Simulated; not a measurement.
# Bi4S4, r2SCAN: a self-consistent calculation at fixed positions

Program: an electronic-structure code (development build), plane waves with its own PAW datasets. The cell is a known structure type with other elements put in, then strained and with its atoms displaced. It was generated, and needn't be a real material.

## Input

Lengths are in Å, energies in eV and positions fractional. Keys for the starting density, mixing and convergence are left out.

```yaml
crystal:
  lattice:
    - [11.39698, 0.091997, 0.030779]
    - [0.032137, 4.034954, 0.010876]
    - [0.012672, 0.012818, 4.784385]
  atoms:
    - { symbol: Bi, position: [0.383612, 0.232866, 0.162571] }
    - { symbol: Bi, position: [0.125815, 0.735996, 0.65858] }
    - { symbol: Bi, position: [0.868892, 0.212987, 0.345284] }
    - { symbol: Bi, position: [0.626183, 0.750876, 0.814198] }
    - { symbol: S, position: [0.153263, 0.235525, 0.136197] }
    - { symbol: S, position: [0.354169, 0.819591, 0.610387] }
    - { symbol: S, position: [0.644129, 0.271731, 0.411756] }
    - { symbol: S, position: [0.882811, 0.684202, 0.877681] }
kpoints:
  mp_grid: { grid: [2, 5, 4], shift: [0.5, 0.5, 0.0] }
magnetization:
  spin_polarized: false
scf:
  occupations: { method: fermi_dirac }
  lower_state_search: "off"
hamiltonian:
  pseudopotentials: { kind: paw }
  xc: r2scan
basis:
  ecutwfc: 500
```

## Result

- Free energy: -53267.7284 eV per cell, -6658.4661 eV per atom (its zero depends on the PAW datasets)
- Energy extrapolated to zero smearing: -53267.6501 eV per cell
- Valence electrons: 84
- k-points at the start of the run: 20
- Spin: not polarised

Electrons near each atom are the smooth valence density's integral over a sphere (radii in Å: Bi 1.40, S 1.32). The spheres may overlap, only waves up to 11 Å⁻¹ are summed, and the values aren't ionic charges.

| Atom | Electrons |
|---|---|
| Bi 1 | 12.65 |
| Bi 2 | 12.61 |
| Bi 3 | 12.64 |
| Bi 4 | 12.63 |
| S 5 | 5.18 |
| S 6 | 5.23 |
| S 7 | 5.26 |
| S 8 | 5.15 |

Long-wave Fourier components of the smooth valence density, as its integral over the cell times exp(-iG·r), in electrons:

| h k l | d, Å | Re | Im |
|---|---|---|---|
| 1 0 0 | 11.396 | -0.39 | 0.05 |
| 2 0 0 | 5.698 | -3.47 | 0.18 |
| 0 0 1 | 4.784 | -3.16 | 1.15 |
| 1 0 1 | 4.420 | -8.42 | -1.19 |
| 1 0 -1 | 4.403 | -6.53 | -1.75 |
| 0 1 0 | 4.035 | 2.48 | -0.30 |
| 1 1 0 | 3.822 | -0.74 | 0.09 |
| 3 0 0 | 3.799 | -0.96 | 0.20 |
| 1 -1 0 | 3.784 | -2.04 | -2.57 |
| 2 0 1 | 3.674 | 25.3 | 2.15 |
| 2 0 -1 | 3.655 | -21.6 | 1.10 |
| 2 1 0 | 3.318 | 22.4 | 4.62 |
| 2 -1 0 | 3.268 | -23.2 | 2.90 |
| 0 1 1 | 3.092 | -35.7 | -3.35 |

This state isn't known to be the ground state.
